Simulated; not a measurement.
# O6Ti2, a composed functional +U: a self-consistent calculation at fixed positions

Program: an electronic-structure code (development build), plane waves with its own PAW datasets. The cell is a known structure type with other elements put in, at an estimated volume. It was generated, and needn't be a real material.

## Input

Lengths are in Å, energies in eV and positions fractional. Keys for the starting density, mixing and convergence are left out.

```yaml
crystal:
  lattice:
    - [5.135964, 0.0, 0.0]
    - [-2.567982, 1.482622, 4.298121]
    - [-2.567982, -4.447877, 0.0]
  atoms:
    - { symbol: O, position: [0.0603, 0.75, 0.25] }
    - { symbol: O, position: [0.9397, 0.75, 0.6897] }
    - { symbol: O, position: [0.5, 0.75, 0.8103] }
    - { symbol: O, position: [0.9397, 0.25, 0.75] }
    - { symbol: O, position: [0.0603, 0.25, 0.3103] }
    - { symbol: O, position: [0.5, 0.25, 0.1897] }
    - { symbol: Ti, position: [0.0, 0.0, 0.0], spin: 1.0 }
    - { symbol: Ti, position: [0.0, 0.5, 0.5], spin: 1.0 }
kpoints:
  mp_grid: { grid: [5, 4, 4], shift: [0.5, 0.5, 0.0] }
magnetization:
  spin_polarized: true
scf:
  occupations: { method: fermi_dirac }
hamiltonian:
  pseudopotentials: { kind: paw }
  xc:
    exchange: { pbe: { weight: 1.0, kappa: 1.203, mu: 0.2732 } }
    correlation: lyp
  hubbard:
    projectors: atomic
    sites: [{ species: Ti, l: d, u: 7.78, j: 0.97 }]
basis:
  ecutwfc: 420
```

## Result

- Free energy: -8466.1558 eV per cell, -1058.2695 eV per atom (its zero depends on the PAW datasets)
- Energy extrapolated to zero smearing: -8466.0777 eV per cell
- Valence electrons: 60
- k-points at the start of the run: 40
- Spin: collinear
- Total spin moment of the cell: about -4.0 μB

Electrons near each atom are the smooth valence density's integral over a sphere (radii in Å: O 0.95, Ti 1.40). The spheres may overlap, only waves up to 11 Å⁻¹ are summed, and the values aren't ionic charges. The spin moments are the program's own, from other spheres that don't overlap.

| Atom | Electrons | Spin moment, μB |
|---|---|---|
| O 1 | 5.65 | -0.63 |
| O 2 | 5.65 | -0.63 |
| O 3 | 5.65 | -0.63 |
| O 4 | 5.65 | -0.63 |
| O 5 | 5.65 | -0.63 |
| O 6 | 5.65 | -0.63 |
| Ti 7 | 12.85 | 0.13 |
| Ti 8 | 12.85 | 0.13 |

Long-wave Fourier components of the smooth valence density, as its integral over the cell times exp(-iG·r), in electrons:

| h k l | d, Å | Re | Im |
|---|---|---|---|
| 1 0 0 | 3.661 | 24.7 | 0.00 |
| 1 -1 -1 | 3.661 | 24.7 | 0.00 |
| 0 1 -1 | 3.661 | 24.7 | 0.00 |
| 0 1 1 | 2.610 | 5.86 | 0.00 |
| 1 1 -1 | 2.610 | 5.86 | 0.00 |
| 1 -2 0 | 2.610 | 5.86 | 0.00 |
| 2 -1 -1 | 2.568 | 3.61 | 0.00 |
| 1 0 -2 | 2.568 | 3.61 | 0.00 |
| 1 -1 1 | 2.568 | 3.61 | 0.00 |
| 2 0 -1 | 2.204 | 9.73 | 0.00 |
| 2 -2 -1 | 2.204 | -9.73 | 0.00 |
| 1 0 1 | 2.204 | -9.72 | 0.00 |
| 1 1 -2 | 2.204 | -9.72 | 0.00 |
| 1 -2 1 | 2.204 | 9.73 | 0.00 |

This state isn't known to be the ground state.
